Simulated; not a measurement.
# MoSi2, a composed functional: a self-consistent calculation at fixed positions

Program: an electronic-structure code (development build), plane waves with its own PAW datasets. The cell is a known structure type with other elements put in, then strained and with its atoms displaced. It was generated, and needn't be a real material.

## Input

Lengths are in Å, energies in eV and positions fractional. Keys for the starting density, mixing and convergence are left out.

```yaml
crystal:
  lattice:
    - [0.051692, 3.173983, -0.062532]
    - [3.351752, 0.051692, -0.044552]
    - [1.756372, 1.689542, -4.025038]
  atoms:
    - { symbol: Mo, position: [0.99765, 0.00194, 0.002941] }
    - { symbol: Si, position: [0.212608, 0.240696, 0.40178] }
    - { symbol: Si, position: [0.661962, 0.632077, 0.677265] }
kpoints:
  mp_grid: { grid: [4, 4, 3], shift: [0, 0, 0] }
magnetization:
  spin_polarized: false
scf:
  occupations: { method: cold, width: 0.0122 }
hamiltonian:
  pseudopotentials: { kind: paw }
  xc: { preset: r2scan0, exx: 0.206 }
basis:
  ecutwfc: 500
```

## Result

The hybrid ran on the mesh above. Its free energy and density were then corrected to a 6×6×5 mesh, by adding the change that an r2SCAN run showed between the two meshes.

- Free energy: -6245.0258 eV per cell, -2081.6753 eV per atom (its zero depends on the PAW datasets)
- Valence electrons: 22
- k-points at the start of the run: 26
- Spin: not polarised

Electrons near each atom are the smooth valence density's integral over a sphere (radii in Å: Mo 1.40, Si 1.40). The spheres may overlap, only waves up to 11 Å⁻¹ are summed, and the values aren't ionic charges.

| Atom | Electrons |
|---|---|
| Mo 1 | 12.88 |
| Si 2 | 3.75 |
| Si 3 | 3.83 |

Long-wave Fourier components of the smooth valence density, as its integral over the cell times exp(-iG·r), in electrons:

| h k l | d, Å | Re | Im |
|---|---|---|---|
| 0 0 1 | 3.968 | 7.39 | 0.48 |
| 0 1 1 | 3.115 | 6.90 | -0.45 |
| 0 1 0 | 3.058 | 7.23 | -0.41 |
| 1 0 1 | 2.984 | 6.34 | -0.24 |
| 1 0 0 | 2.906 | 7.22 | -0.02 |
| 1 1 1 | 2.339 | 6.11 | 0.23 |
| 1 -1 0 | 2.268 | 5.83 | 0.14 |
| 0 1 2 | 2.103 | 4.77 | -0.23 |
| 1 0 2 | 2.071 | 4.62 | -0.10 |
| 1 1 2 | 2.058 | 4.49 | -0.11 |
| 0 1 -1 | 2.050 | 4.40 | 0.08 |
| 1 0 -1 | 1.994 | 4.09 | 0.13 |
| 0 0 2 | 1.984 | 4.06 | -0.18 |
| 1 -1 1 | 1.978 | 4.19 | 0.07 |

This state isn't known to be the ground state.
